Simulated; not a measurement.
# Rb2I6Pt, PBE with spin-orbit coupling: a self-consistent calculation at fixed positions

Program: an electronic-structure code (development build), plane waves with its own PAW datasets. The cell is strained, with displaced atoms. It was generated, and needn't be a real material.

## Input

Lengths are in Å, energies in eV and positions fractional. Keys for the starting density, mixing and convergence are left out.

```yaml
crystal:
  lattice:
    - [-0.011002, 5.661661, 5.552558]
    - [5.550077, -0.086717, 5.628273]
    - [5.435585, 5.622883, 0.027776]
  atoms:
    - { symbol: Rb, position: [0.295587, 0.2416, 0.185207] }
    - { symbol: Rb, position: [0.745587, 0.798546, 0.67982] }
    - { symbol: I, position: [0.214629, 0.228662, 0.76624] }
    - { symbol: I, position: [0.753412, 0.762798, 0.242007] }
    - { symbol: I, position: [0.782387, 0.210104, 0.258312] }
    - { symbol: I, position: [0.248316, 0.754943, 0.771534] }
    - { symbol: I, position: [0.232346, 0.745282, 0.246843] }
    - { symbol: I, position: [0.72154, 0.232618, 0.806887] }
    - { symbol: Pt, position: [0.980286, 0.021926, 0.994436] }
kpoints:
  mp_grid: { grid: [3, 3, 3], shift: [0.0, 0.5, 0.0] }
magnetization:
  noncollinear: true
  spin_orbit: true
scf:
  occupations: { method: fermi_dirac, width: 0.0209 }
hamiltonian:
  pseudopotentials: { kind: paw_fr }
  xc: pbe
basis:
  ecutwfc: 420
```

## Result

- Free energy: -64194.7216 eV per cell, -7132.7468 eV per atom (its zero depends on the PAW datasets)
- Energy extrapolated to zero smearing: -64194.7216 eV per cell
- Valence electrons: 138
- k-points at the start of the run: 14
- Spin: spinor wavefunctions, with every site's spin moment under 0.01 μB

Electrons near each atom are the smooth valence density's integral over a sphere (radii in Å: Rb 1.40, I 1.40, Pt 1.40). The spheres may overlap, only waves up to 11 Å⁻¹ are summed, and the values aren't ionic charges.

| Atom | Electrons |
|---|---|
| Rb 1 | 7.47 |
| Rb 2 | 7.46 |
| I 3 | 15.21 |
| I 4 | 15.11 |
| I 5 | 15.19 |
| I 6 | 15.11 |
| I 7 | 15.07 |
| I 8 | 15.17 |
| Pt 9 | 17.18 |

Long-wave Fourier components of the smooth valence density, as the integral over the cell of the density times exp(-iG·r), in electrons:

| h k l | d, Å | Re | Im |
|---|---|---|---|
| 0 1 0 | 6.556 | 27.0 | -1.79 |
| 1 0 0 | 6.438 | 19.3 | 2.14 |
| 1 1 1 | 6.423 | 26.0 | 0.77 |
| 0 0 1 | 6.378 | 24.7 | -0.72 |
| 1 0 1 | 5.684 | 30.6 | -4.13 |
| 1 1 0 | 5.576 | 30.9 | 6.16 |
| 0 1 1 | 5.497 | 30.7 | -8.75 |
| 0 1 -1 | 3.997 | -1.55 | -10.1 |
| 1 -1 0 | 3.996 | -0.49 | 8.30 |
| 2 1 1 | 3.964 | 0.57 | -11.4 |
| 1 2 1 | 3.951 | 0.41 | -2.04 |
| 1 1 2 | 3.908 | -0.92 | 15.8 |
| 1 0 -1 | 3.878 | -3.36 | -0.17 |
| 1 -1 1 | 3.446 | 9.93 | 1.23 |

This state isn't known to be the ground state.
